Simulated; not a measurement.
# Rh4Sn8Li8Tl2Mg2, PBE: a self-consistent calculation at fixed positions

Program: an electronic-structure code (development build), plane waves with its own PAW datasets. The cell is a stack of two films. It was generated, and needn't be a real material.

## Input

Lengths are in Å, energies in eV and positions fractional. Keys for the starting density, mixing and convergence are left out.

```yaml
crystal:
  lattice:
    - [4.799507, -0.026246, -0.028704]
    - [2.422484, -4.17979, 0.003733]
    - [-0.142988, -0.104027, 23.820252]
  atoms:
    - { symbol: Rh, position: [0.997951, 0.269508, 0.092376] }
    - { symbol: Rh, position: [0.340018, 0.584571, 0.251845] }
    - { symbol: Rh, position: [0.635145, 0.931871, 0.404951] }
    - { symbol: Rh, position: [0.003466, 0.272794, 0.55352] }
    - { symbol: Sn, position: [0.325728, 0.603, 0.134284] }
    - { symbol: Sn, position: [0.656306, 0.926076, 0.292839] }
    - { symbol: Sn, position: [0.974598, 0.28841, 0.441553] }
    - { symbol: Sn, position: [0.304318, 0.603462, 0.591074] }
    - { symbol: Sn, position: [0.623311, 0.946234, 0.058411] }
    - { symbol: Sn, position: [0.988212, 0.253864, 0.210413] }
    - { symbol: Sn, position: [0.300379, 0.620974, 0.362666] }
    - { symbol: Sn, position: [0.669316, 0.924269, 0.516273] }
    - { symbol: Li, position: [0.293571, 0.603287, 0.018153] }
    - { symbol: Li, position: [0.649181, 0.910032, 0.168115] }
    - { symbol: Li, position: [0.952256, 0.286876, 0.321603] }
    - { symbol: Li, position: [0.347858, 0.589549, 0.476377] }
    - { symbol: Li, position: [0.33688, 0.277894, 0.692987] }
    - { symbol: Li, position: [0.668982, 0.6122, 0.860331] }
    - { symbol: Li, position: [0.020201, 0.958462, 0.776792] }
    - { symbol: Li, position: [0.322255, 0.293675, 0.950219] }
    - { symbol: Tl, position: [0.669737, 0.609996, 0.735807] }
    - { symbol: Tl, position: [0.025071, 0.92204, 0.904899] }
    - { symbol: Mg, position: [0.011961, 0.957531, 0.650814] }
    - { symbol: Mg, position: [0.337687, 0.258342, 0.82428] }
kpoints:
  mp_grid: { grid: [4, 4, 1], shift: [0.5, 0.0, 0.0] }
magnetization:
  spin_polarized: false
scf:
  occupations: { method: gaussian, width: 0.0126 }
  lower_state_search: "off"
hamiltonian:
  pseudopotentials: { kind: paw }
  xc: pbe
basis:
  ecutwfc: 420
```

## Result

- Free energy: -102181.9235 eV per cell, -4257.5801 eV per atom (its zero depends on the PAW datasets)
- Energy extrapolated to zero smearing: -102181.9221 eV per cell
- Valence electrons: 250
- k-points at the start of the run: 8
- Spin: not polarised

Electrons near each atom are the smooth valence density's integral over a sphere (radii in Å: Rh 1.40, Sn 1.40, Li 1.40, Tl 1.40, Mg 1.40). The spheres may overlap, only waves up to 11 Å⁻¹ are summed, and the values aren't ionic charges.

| Atom | Electrons |
|---|---|
| Rh 1 | 16.12 |
| Rh 2 | 16.22 |
| Rh 3 | 16.28 |
| Rh 4 | 16.21 |
| Sn 5 | 12.26 |
| Sn 6 | 12.29 |
| Sn 7 | 12.30 |
| Sn 8 | 12.46 |
| Sn 9 | 12.25 |
| Sn 10 | 12.24 |
| Sn 11 | 12.31 |
| Sn 12 | 12.27 |
| Li 13 | 2.66 |
| Li 14 | 2.81 |
| Li 15 | 2.84 |
| Li 16 | 2.85 |
| Li 17 | 2.66 |
| Li 18 | 2.64 |
| Li 19 | 2.68 |
| Li 20 | 2.59 |
| Tl 21 | 11.30 |
| Tl 22 | 11.30 |
| Mg 23 | 9.34 |
| Mg 24 | 8.83 |

Long-wave Fourier components of the smooth valence density, as its integral over the cell times exp(-iG·r), in electrons:

| h k l | d, Å | Re | Im |
|---|---|---|---|
| 0 0 1 | 23.818 | -29.0 | -38.9 |
| 0 0 2 | 11.909 | 3.41 | -12.7 |
| 0 0 3 | 7.939 | -15.8 | -4.20 |
| 0 0 4 | 5.955 | -12.2 | -20.6 |
| 0 0 5 | 4.764 | -9.00 | -6.65 |
| 1 1 0 | 4.179 | 4.45 | -3.47 |
| 0 1 0 | 4.166 | 4.15 | 1.39 |
| 1 0 0 | 4.139 | 8.11 | -7.41 |
| 1 1 -1 | 4.120 | 1.31 | 0.22 |
| 1 1 1 | 4.112 | 7.21 | 3.09 |
| 0 1 1 | 4.110 | 2.13 | -0.31 |
| 0 1 -1 | 4.098 | -3.57 | -10.3 |
| 1 0 -1 | 4.088 | 0.98 | -19.6 |
| 1 0 1 | 4.068 | -0.83 | 0.79 |

This state isn't known to be the ground state.
